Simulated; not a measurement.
# BiPd2Si2, r2SCAN: a self-consistent calculation at fixed positions

Program: an electronic-structure code (development build), plane waves with its own PAW datasets. The cell is a crystal's, with a point defect. It was generated, and needn't be a real material.

## Input

Lengths are in Å, energies in eV and positions fractional. Keys for the starting density, mixing and convergence are left out.

```yaml
crystal:
  lattice:
    - [-0.004688, 4.309153, -0.056066]
    - [4.346307, -0.004688, 0.009949]
    - [2.158814, 2.219832, -5.057545]
  atoms:
    - { symbol: Bi, position: [0.979041, 0.986448, 0.022201] }
    - { symbol: Pd, position: [0.741168, 0.236004, 0.515826] }
    - { symbol: Pd, position: [0.246069, 0.75375, 0.495129] }
    - { symbol: Si, position: [0.383101, 0.396202, 0.239051] }
    - { symbol: Si, position: [0.606919, 0.623086, 0.759477] }
kpoints:
  mp_grid: { grid: [5, 5, 4], shift: [0.5, 0.5, 0.0] }
magnetization:
  spin_polarized: false
scf:
  occupations: { method: fermi_dirac }
  lower_state_search: "off"
hamiltonian:
  pseudopotentials: { kind: paw }
  xc: r2scan
basis:
  ecutwfc: 500
```

## Result

- Free energy: -27661.6281 eV per cell, -5532.3256 eV per atom (its zero depends on the PAW datasets)
- Energy extrapolated to zero smearing: -27661.5841 eV per cell
- Valence electrons: 59
- k-points at the start of the run: 51
- Spin: not polarised

Electrons near each atom are the smooth valence density's integral over a sphere (radii in Å: Bi 1.40, Pd 1.40, Si 1.40). The spheres may overlap, only waves up to 11 Å⁻¹ are summed, and the values aren't ionic charges.

| Atom | Electrons |
|---|---|
| Bi 1 | 12.66 |
| Pd 2 | 17.40 |
| Pd 3 | 17.41 |
| Si 4 | 3.37 |
| Si 5 | 3.42 |

Long-wave Fourier components of the smooth valence density, as its integral over the cell times exp(-iG·r), in electrons:

| h k l | d, Å | Re | Im |
|---|---|---|---|
| 0 0 1 | 5.033 | -18.7 | -0.54 |
| 1 0 1 | 3.999 | 6.01 | -0.18 |
| 0 1 0 | 3.997 | 8.69 | 1.08 |
| 0 1 1 | 3.983 | 7.62 | -0.40 |
| 1 0 0 | 3.923 | 6.57 | 1.20 |
| 1 -1 0 | 3.063 | -13.5 | 0.41 |
| 1 1 1 | 3.057 | -13.5 | -0.35 |
| 1 0 2 | 2.682 | 10.2 | -1.05 |
| 0 1 -1 | 2.662 | 4.91 | 1.30 |
| 0 1 2 | 2.650 | 5.95 | -1.30 |
| 1 -1 1 | 2.643 | 27.5 | -1.17 |
| 1 1 2 | 2.631 | 27.4 | -0.33 |
| 1 0 -1 | 2.614 | 8.80 | 1.93 |
| 1 1 0 | 2.595 | 27.0 | 2.89 |

This state isn't known to be the ground state.
